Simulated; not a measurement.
# K2Cu2Se8Ho4, PBE: a self-consistent calculation at fixed positions

Program: an electronic-structure code (development build), plane waves with its own PAW datasets. The cell is a known structure type with other elements put in, then strained and with its atoms displaced. It was generated, and needn't be a real material.

## Input

Lengths are in Å, energies in eV and positions fractional. Keys for the starting density, mixing and convergence are left out.

```yaml
crystal:
  lattice:
    - [3.834207, -0.057214, 0.05986]
    - [2.013964, -6.978758, -0.051469]
    - [-0.207478, -0.166652, -13.917583]
  atoms:
    - { symbol: K, position: [0.104514, 0.792311, 0.748433] }
    - { symbol: K, position: [0.879754, 0.223396, 0.258378] }
    - { symbol: Cu, position: [0.78687, 0.343432, 0.758148] }
    - { symbol: Cu, position: [0.148799, 0.669889, 0.258085] }
    - { symbol: Se, position: [0.275397, 0.467671, 0.38721] }
    - { symbol: Se, position: [0.721855, 0.519612, 0.900198] }
    - { symbol: Se, position: [0.693929, 0.52315, 0.607835] }
    - { symbol: Se, position: [0.228064, 0.473259, 0.116245] }
    - { symbol: Ho, position: [0.346755, 0.282586, 0.930505] }
    - { symbol: Ho, position: [0.638601, 0.726172, 0.442679] }
    - { symbol: Ho, position: [0.629639, 0.722448, 0.063866] }
    - { symbol: Ho, position: [0.363817, 0.261194, 0.572587] }
    - { symbol: Se, position: [0.409307, 0.13275, 0.756728] }
    - { symbol: Se, position: [0.614498, 0.853239, 0.251038] }
    - { symbol: Se, position: [0.98812, 0.985535, 0.000218] }
    - { symbol: Se, position: [0.986992, 0.998897, 0.498667] }
kpoints:
  mp_grid: { grid: [5, 3, 2], shift: [0.5, 0.5, 0.5] }
magnetization:
  spin_polarized: false
scf:
  occupations: { method: fermi_dirac }
  lower_state_search: "off"
hamiltonian:
  pseudopotentials: { kind: paw }
  xc: pbe
basis:
  ecutwfc: 420
```

## Result

- Free energy: -105366.4030 eV per cell, -6585.4002 eV per atom (its zero depends on the PAW datasets)
- Energy extrapolated to zero smearing: -105365.1020 eV per cell
- Valence electrons: 268
- k-points at the start of the run: 15
- Spin: not polarised

Electrons near each atom are the smooth valence density's integral over a sphere (radii in Å: K 1.40, Cu 1.40, Se 1.40, Ho 1.40). The spheres may overlap, only waves up to 11 Å⁻¹ are summed, and the values aren't ionic charges.

| Atom | Electrons |
|---|---|
| K 1 | 7.88 |
| K 2 | 7.91 |
| Cu 3 | 18.79 |
| Cu 4 | 19.11 |
| Se 5 | 15.26 |
| Se 6 | 15.38 |
| Se 7 | 15.28 |
| Se 8 | 15.25 |
| Ho 9 | 19.17 |
| Ho 10 | 19.06 |
| Ho 11 | 19.11 |
| Ho 12 | 19.06 |
| Se 13 | 15.29 |
| Se 14 | 15.41 |
| Se 15 | 15.08 |
| Se 16 | 15.13 |

Long-wave Fourier components of the smooth valence density, as its integral over the cell times exp(-iG·r), in electrons:

| h k l | d, Å | Re | Im |
|---|---|---|---|
| 0 0 1 | 13.910 | 0.15 | 0.65 |
| 0 0 2 | 6.955 | 11.7 | 3.90 |
| 0 1 0 | 6.946 | -36.4 | 1.32 |
| 0 1 1 | 6.276 | 58.5 | 1.20 |
| 0 1 -1 | 6.155 | -63.8 | -2.19 |
| 0 1 2 | 4.976 | 9.43 | 2.08 |
| 0 1 -2 | 4.856 | 4.17 | 4.90 |
| 0 0 3 | 4.636 | 0.02 | 4.31 |
| 0 1 3 | 3.901 | 15.0 | 0.83 |
| 0 1 -3 | 3.814 | -18.8 | 6.12 |
| 1 1 0 | 3.722 | -14.4 | 4.57 |
| 1 0 0 | 3.666 | -18.8 | 4.57 |
| 1 1 -1 | 3.617 | -28.2 | -8.30 |
| 1 0 -1 | 3.577 | 20.8 | 10.8 |

This state isn't known to be the ground state.
